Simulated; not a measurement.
# Rb2TeBr6, BLYP: a self-consistent calculation at fixed positions

Program: an electronic-structure code (development build), plane waves with its own PAW datasets. The cell is a known structure type with other elements put in, at an estimated volume. It was generated, and needn't be a real material.

## Input

Lengths are in Å, energies in eV and positions fractional. Keys for the starting density, mixing and convergence are left out.

```yaml
crystal:
  lattice:
    - [0.0, 5.383779, 5.383779]
    - [5.383779, 0.0, 5.383779]
    - [5.383779, 5.383779, 0.0]
  atoms:
    - { symbol: Rb, position: [0.25, 0.25, 0.25] }
    - { symbol: Rb, position: [0.75, 0.75, 0.75] }
    - { symbol: Te, position: [0.0, 0.0, 0.0] }
    - { symbol: Br, position: [0.76, 0.24, 0.24] }
    - { symbol: Br, position: [0.24, 0.76, 0.24] }
    - { symbol: Br, position: [0.24, 0.76, 0.76] }
    - { symbol: Br, position: [0.76, 0.24, 0.76] }
    - { symbol: Br, position: [0.24, 0.24, 0.76] }
    - { symbol: Br, position: [0.76, 0.76, 0.24] }
kpoints:
  mp_grid: { grid: [3, 3, 3], shift: [0.0, 0.0, 0.0] }
magnetization:
  spin_polarized: false
scf:
  occupations: { method: cold, width: 0.0842 }
  lower_state_search: "off"
hamiltonian:
  pseudopotentials: { kind: paw }
  xc: blyp
basis:
  ecutwfc: 420
```

## Result

- Free energy: -30333.6789 eV per cell, -3370.4088 eV per atom (its zero depends on the PAW datasets)
- Energy extrapolated to zero smearing: -30333.6789 eV per cell
- Valence electrons: 76
- k-points at the start of the run: 4
- Spin: not polarised

Electrons near each atom are the smooth valence density's integral over a sphere (radii in Å: Rb 1.40, Te 1.40, Br 1.40). The spheres may overlap, only waves up to 11 Å⁻¹ are summed, and the values aren't ionic charges.

| Atom | Electrons |
|---|---|
| Rb 1 | 7.42 |
| Rb 2 | 7.42 |
| Te 3 | 14.08 |
| Br 4 | 6.12 |
| Br 5 | 6.12 |
| Br 6 | 6.12 |
| Br 7 | 6.12 |
| Br 8 | 6.12 |
| Br 9 | 6.12 |

Long-wave Fourier components of the smooth valence density, as its integral over the cell times exp(-iG·r), in electrons:

| h k l | d, Å | Re | Im |
|---|---|---|---|
| 0 0 1 | 6.217 | 15.7 | 0.00 |
| 0 1 0 | 6.217 | 15.7 | 0.00 |
| 1 0 0 | 6.217 | 15.7 | 0.00 |
| 1 1 1 | 6.217 | 15.7 | 0.00 |
| 0 1 1 | 5.384 | 10.4 | 0.00 |
| 1 0 1 | 5.384 | 10.4 | 0.00 |
| 1 1 0 | 5.384 | 10.4 | 0.00 |
| 0 1 -1 | 3.807 | 13.5 | 0.00 |
| 1 0 -1 | 3.807 | 13.5 | 0.00 |
| 1 1 2 | 3.807 | 13.5 | 0.00 |
| 1 2 1 | 3.807 | 13.5 | 0.00 |
| 1 -1 0 | 3.807 | 13.5 | 0.00 |
| 2 1 1 | 3.807 | 13.5 | 0.00 |
| 0 1 2 | 3.247 | 9.42 | 0.00 |

This state isn't known to be the ground state.
